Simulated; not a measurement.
# ScSe, a composed functional: a self-consistent calculation at fixed positions

Program: an electronic-structure code (development build), plane waves with its own PAW datasets. The cell is a known structure type with other elements put in, then strained and with its atoms displaced. It was generated, and needn't be a real material.

## Input

Lengths are in Å, energies in eV and positions fractional. Keys for the starting density, mixing and convergence are left out.

```yaml
crystal:
  lattice:
    - [-0.040413, 2.787144, 2.842882]
    - [2.710265, 0.013572, 2.788898]
    - [2.68857, 2.711464, 0.035267]
  atoms:
    - { symbol: Sc, position: [0.995184, 0.003759, 0.000285] }
    - { symbol: Se, position: [0.500978, 0.496115, 0.495881] }
kpoints:
  mp_grid: { grid: [6, 6, 6], shift: [0.0, 0.0, 0.5] }
magnetization:
  spin_polarized: false
scf:
  occupations: { method: fermi_dirac }
  lower_state_search: "off"
hamiltonian:
  pseudopotentials: { kind: paw }
  xc: { exchange: r2scan, correlation: pbe }
basis:
  ecutwfc: 500
```

## Result

- Free energy: -7621.9184 eV per cell, -3810.9592 eV per atom (its zero depends on the PAW datasets)
- Energy extrapolated to zero smearing: -7621.8999 eV per cell
- Valence electrons: 27
- k-points at the start of the run: 108
- Spin: not polarised

Electrons near each atom are the smooth valence density's integral over a sphere (radii in Å: Sc 1.40, Se 1.40). The spheres may overlap, only waves up to 11 Å⁻¹ are summed, and the values aren't ionic charges.

| Atom | Electrons |
|---|---|
| Sc 1 | 9.50 |
| Se 2 | 15.30 |

Long-wave Fourier components of the smooth valence density, as the integral over the cell of the density times exp(-iG·r), in electrons:

| h k l | d, Å | Re | Im |
|---|---|---|---|
| 1 0 0 | 3.244 | -4.79 | 0.28 |
| 1 1 1 | 3.180 | -4.74 | -0.47 |
| 0 1 0 | 3.162 | -4.74 | -0.44 |
| 0 0 1 | 3.127 | -4.72 | -0.31 |
| 1 1 0 | 2.797 | 16.3 | 0.23 |
| 1 0 1 | 2.741 | 16.1 | 0.37 |
| 0 1 1 | 2.719 | 15.9 | 0.36 |
| 2 1 1 | 1.990 | 11.8 | 0.44 |
| 1 0 -1 | 1.956 | 11.5 | -0.12 |
| 1 -1 0 | 1.952 | 11.5 | -0.02 |
| 1 2 1 | 1.944 | 11.4 | 0.44 |
| 0 1 -1 | 1.927 | 11.3 | -0.10 |
| 1 1 2 | 1.909 | 11.2 | 0.53 |
| 2 1 0 | 1.701 | -3.30 | 0.04 |

This state isn't known to be the ground state.
